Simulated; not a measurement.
# As3SbNd2Ni4, r2SCAN: a self-consistent calculation at fixed positions

Program: an electronic-structure code (development build), plane waves with its own PAW datasets. The cell is a crystal's, with a point defect. It was generated, and needn't be a real material.

## Input

Lengths are in Å, energies in eV and positions fractional. Keys for the starting density, mixing and convergence are left out.

```yaml
crystal:
  lattice:
    - [4.124909, -0.01559, -0.123769]
    - [-0.01559, 4.053933, -0.06556]
    - [-0.301547, -0.159728, 10.102312]
  atoms:
    - { symbol: As, position: [0.811223, 0.285157, 0.530176] }
    - { symbol: Sb, position: [0.252624, 0.785401, 0.509056] }
    - { symbol: As, position: [0.270951, 0.254206, 0.88395] }
    - { symbol: As, position: [0.776422, 0.793124, 0.118249] }
    - { symbol: Nd, position: [0.231918, 0.240004, 0.252901] }
    - { symbol: Nd, position: [0.778544, 0.71179, 0.755588] }
    - { symbol: Ni, position: [0.783602, 0.222844, 0.977739] }
    - { symbol: Ni, position: [0.220786, 0.71341, 0.968138] }
    - { symbol: Ni, position: [0.259319, 0.260736, 0.610422] }
    - { symbol: Ni, position: [0.815479, 0.819768, 0.379337] }
kpoints:
  mp_grid: { grid: [5, 5, 2], shift: [0.0, 0.5, 0.5] }
magnetization:
  spin_polarized: false
scf:
  occupations: { method: fermi_dirac }
  lower_state_search: standard
hamiltonian:
  pseudopotentials: { kind: paw }
  xc: r2scan
basis:
  ecutwfc: 500
```

## Result

- Free energy: -59162.8643 eV per cell, -5916.2864 eV per atom (its zero depends on the PAW datasets)
- Energy extrapolated to zero smearing: -59162.4914 eV per cell
- Valence electrons: 160
- k-points at the start of the run: 25
- Spin: not polarised

Electrons near each atom are the smooth valence density's integral over a sphere (radii in Å: As 1.40, Sb 1.40, Nd 1.40, Ni 1.38). The spheres may overlap, only waves up to 11 Å⁻¹ are summed, and the values aren't ionic charges.

| Atom | Electrons |
|---|---|
| As 1 | 14.84 |
| Sb 2 | 13.85 |
| As 3 | 14.77 |
| As 4 | 14.30 |
| Nd 5 | 11.54 |
| Nd 6 | 11.63 |
| Ni 7 | 18.03 |
| Ni 8 | 18.15 |
| Ni 9 | 18.78 |
| Ni 10 | 18.11 |

Long-wave Fourier components of the smooth valence density, as its integral over the cell times exp(-iG·r), in electrons:

| h k l | d, Å | Re | Im |
|---|---|---|---|
| 0 0 1 | 10.085 | 1.62 | 8.46 |
| 0 0 2 | 5.042 | 40.1 | 6.03 |
| 1 0 0 | 4.119 | 18.7 | -1.46 |
| 0 1 0 | 4.052 | 5.71 | -3.09 |
| 1 0 -1 | 3.896 | -18.9 | 6.80 |
| 0 1 -1 | 3.803 | -20.9 | 12.7 |
| 1 0 1 | 3.736 | 15.7 | -2.72 |
| 0 1 1 | 3.719 | 15.8 | -8.36 |
| 0 0 3 | 3.362 | 9.35 | 23.3 |
| 1 0 -2 | 3.288 | 8.88 | -5.84 |
| 0 1 -2 | 3.210 | 11.4 | -6.96 |
| 0 1 2 | 3.110 | -9.77 | 0.58 |
| 1 0 2 | 3.100 | 4.42 | 2.07 |
| 1 -1 0 | 2.902 | 14.3 | 3.73 |

This state isn't known to be the ground state.
